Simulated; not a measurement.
# F4Dy4S4, PBE +U: a self-consistent calculation at fixed positions

Program: an electronic-structure code (development build), plane waves with its own PAW datasets. The cell is a known structure type with other elements put in, at an estimated volume. It was generated, and needn't be a real material.

## Input

Lengths are in Å, energies in eV and positions fractional. Keys for the starting density, mixing and convergence are left out.

```yaml
crystal:
  lattice:
    - [7.77156091, 0.0, 0.0]
    - [0.0, 3.88578045, 0.0]
    - [0.0, 0.0, 6.70397635]
  atoms:
    - { symbol: F, position: [0.375, 0.25, 0.0] }
    - { symbol: F, position: [0.875, 0.25, 0.0] }
    - { symbol: F, position: [0.125, 0.75, 0.0] }
    - { symbol: F, position: [0.625, 0.75, 0.0] }
    - { symbol: Dy, position: [0.125, 0.25, 0.2305] }
    - { symbol: Dy, position: [0.625, 0.25, 0.2305] }
    - { symbol: Dy, position: [0.375, 0.75, 0.7695] }
    - { symbol: Dy, position: [0.875, 0.75, 0.7695] }
    - { symbol: S, position: [0.125, 0.25, 0.648] }
    - { symbol: S, position: [0.625, 0.25, 0.648] }
    - { symbol: S, position: [0.375, 0.75, 0.352] }
    - { symbol: S, position: [0.875, 0.75, 0.352] }
kpoints:
  mp_grid: { grid: [3, 5, 3], shift: [0.5, 0.0, 0.5] }
magnetization:
  spin_polarized: true
scf:
  occupations: { method: fermi_dirac }
hamiltonian:
  pseudopotentials: { kind: paw }
  xc: pbe
  hubbard:
    projectors: all-electron-ortho-atomic
    sites: [{ species: Dy, l: f, u_eff: 3.13 }]
basis:
  ecutwfc: 420
```

## Result

- Free energy: -49285.2543 eV per cell, -4107.1045 eV per atom (its zero depends on the PAW datasets)
- Energy extrapolated to zero smearing: -49285.2497 eV per cell
- Valence electrons: 132
- k-points at the start of the run: 23 (the crystal's symmetry wasn't imposed)
- Spin: collinear
- Total spin moment of the cell: about 0.0 μB

Electrons near each atom are the smooth valence density's integral over a sphere (radii in Å: F 0.96, Dy 1.40, S 1.32). The spheres may overlap, only waves up to 11 Å⁻¹ are summed, and the values aren't ionic charges. The spin moments are the program's own, from other spheres that don't overlap.

| Atom | Electrons | Spin moment, μB |
|---|---|---|
| F 1 | 6.72 | 0.00 |
| F 2 | 6.72 | 0.00 |
| F 3 | 6.72 | 0.00 |
| F 4 | 6.72 | 0.00 |
| Dy 5 | 17.60 | 4.92 |
| Dy 6 | 17.60 | -4.92 |
| Dy 7 | 17.60 | -4.92 |
| Dy 8 | 17.60 | 4.92 |
| S 9 | 5.42 | 0.00 |
| S 10 | 5.42 | 0.00 |
| S 11 | 5.42 | 0.00 |
| S 12 | 5.42 | 0.00 |

Long-wave Fourier components of the smooth valence density, as its integral over the cell times exp(-iG·r), in electrons:

| h k l | d, Å | Re | Im |
|---|---|---|---|
| 0 0 1 | 6.704 | 22.8 | 0.00 |
| 2 0 1 | 3.362 | -43.0 | 0.00 |
| 2 0 -1 | 3.362 | 43.0 | 0.00 |
| 0 1 1 | 3.362 | -43.1 | 0.00 |
| 0 1 -1 | 3.362 | 43.1 | 0.00 |
| 0 0 2 | 3.352 | -32.8 | 0.00 |
| 2 1 0 | 2.748 | -35.0 | 0.00 |
| 2 -1 0 | 2.748 | 35.0 | 0.00 |
| 2 1 1 | 2.542 | 19.0 | 0.00 |
| 2 1 -1 | 2.542 | 19.0 | 0.00 |
| 2 -1 1 | 2.542 | -19.0 | 0.00 |
| 2 -1 -1 | 2.542 | -19.0 | 0.00 |
| 2 0 2 | 2.538 | -17.8 | 0.00 |
| 2 0 -2 | 2.538 | 17.8 | 0.00 |

This state isn't known to be the ground state. An open f shell has many self-consistent states, and a run often ends in a higher one.
